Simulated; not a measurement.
# Bi2Cd2I2Se4, a composed functional: a self-consistent calculation at fixed positions

Program: an electronic-structure code (development build), plane waves with its own PAW datasets. The cell is strained, with displaced atoms. It was generated, and needn't be a real material.

## Input

Lengths are in Å, energies in eV and positions fractional. Keys for the starting density, mixing and convergence are left out.

```yaml
crystal:
  lattice:
    - [0.000894, 4.159457, 0.001676]
    - [6.767078, -2.078271, -0.001194]
    - [0.15566, -0.004042, -10.101795]
  atoms:
    - { symbol: Bi, position: [0.255882, 0.567245, 0.310843] }
    - { symbol: Bi, position: [0.716653, 0.425213, 0.687504] }
    - { symbol: Cd, position: [0.980331, 0.996748, 0.503215] }
    - { symbol: Cd, position: [0.005094, 0.985731, 0.996853] }
    - { symbol: I, position: [0.380051, 0.735463, 0.921636] }
    - { symbol: I, position: [0.671467, 0.2831, 0.065013] }
    - { symbol: Se, position: [0.914861, 0.853289, 0.257064] }
    - { symbol: Se, position: [0.078743, 0.144601, 0.74624] }
    - { symbol: Se, position: [0.353533, 0.707717, 0.562593] }
    - { symbol: Se, position: [0.622835, 0.277371, 0.448668] }
kpoints:
  mp_grid: { grid: [3, 2, 1], shift: [0, 0, 0] }
magnetization:
  spin_polarized: false
scf:
  occupations: { method: fermi_dirac }
hamiltonian:
  pseudopotentials: { kind: paw }
  xc:
    exchange: hjs_pbesol
    correlation: pbesol
    exx: { coeff: 0.228, omega: 0.294 }
basis:
  ecutwfc: 420
```

## Result

The hybrid ran on the mesh above. Its free energy and density were then corrected to a 5×3×2 mesh, by adding the change that a PBEsol run showed between the two meshes.

- Free energy: -77637.8442 eV per cell, -7763.7844 eV per atom (its zero depends on the PAW datasets)
- Valence electrons: 168
- k-points at the start of the run: 4
- Spin: not polarised

Electrons near each atom are the smooth valence density's integral over a sphere (radii in Å: Bi 1.40, Cd 1.40, I 1.40, Se 1.40). The spheres may overlap, only waves up to 11 Å⁻¹ are summed, and the values aren't ionic charges.

| Atom | Electrons |
|---|---|
| Bi 1 | 12.61 |
| Bi 2 | 12.67 |
| Cd 3 | 18.65 |
| Cd 4 | 18.70 |
| I 5 | 15.16 |
| I 6 | 15.11 |
| Se 7 | 14.99 |
| Se 8 | 15.01 |
| Se 9 | 14.99 |
| Se 10 | 15.03 |

Long-wave Fourier components of the smooth valence density, as its integral over the cell times exp(-iG·r), in electrons:

| h k l | d, Å | Re | Im |
|---|---|---|---|
| 0 0 1 | 10.102 | -11.4 | 2.96 |
| 0 1 0 | 6.767 | 20.2 | 1.49 |
| 0 1 1 | 5.663 | 19.3 | 2.54 |
| 0 1 -1 | 5.582 | -0.60 | 0.47 |
| 0 0 2 | 5.051 | 28.1 | 0.33 |
| 0 1 2 | 4.078 | 11.8 | 1.36 |
| 0 1 -2 | 4.018 | 32.7 | -3.20 |
| 1 0 0 | 3.976 | 19.0 | 2.86 |
| 1 -1 0 | 3.975 | 16.1 | 0.99 |
| 1 -1 -1 | 3.706 | 7.49 | -2.26 |
| 1 0 1 | 3.705 | 11.8 | -1.70 |
| 1 0 -1 | 3.695 | -6.53 | 3.38 |
| 1 -1 1 | 3.693 | -7.25 | -0.22 |
| 0 2 0 | 3.383 | -8.64 | 4.12 |

This state isn't known to be the ground state.
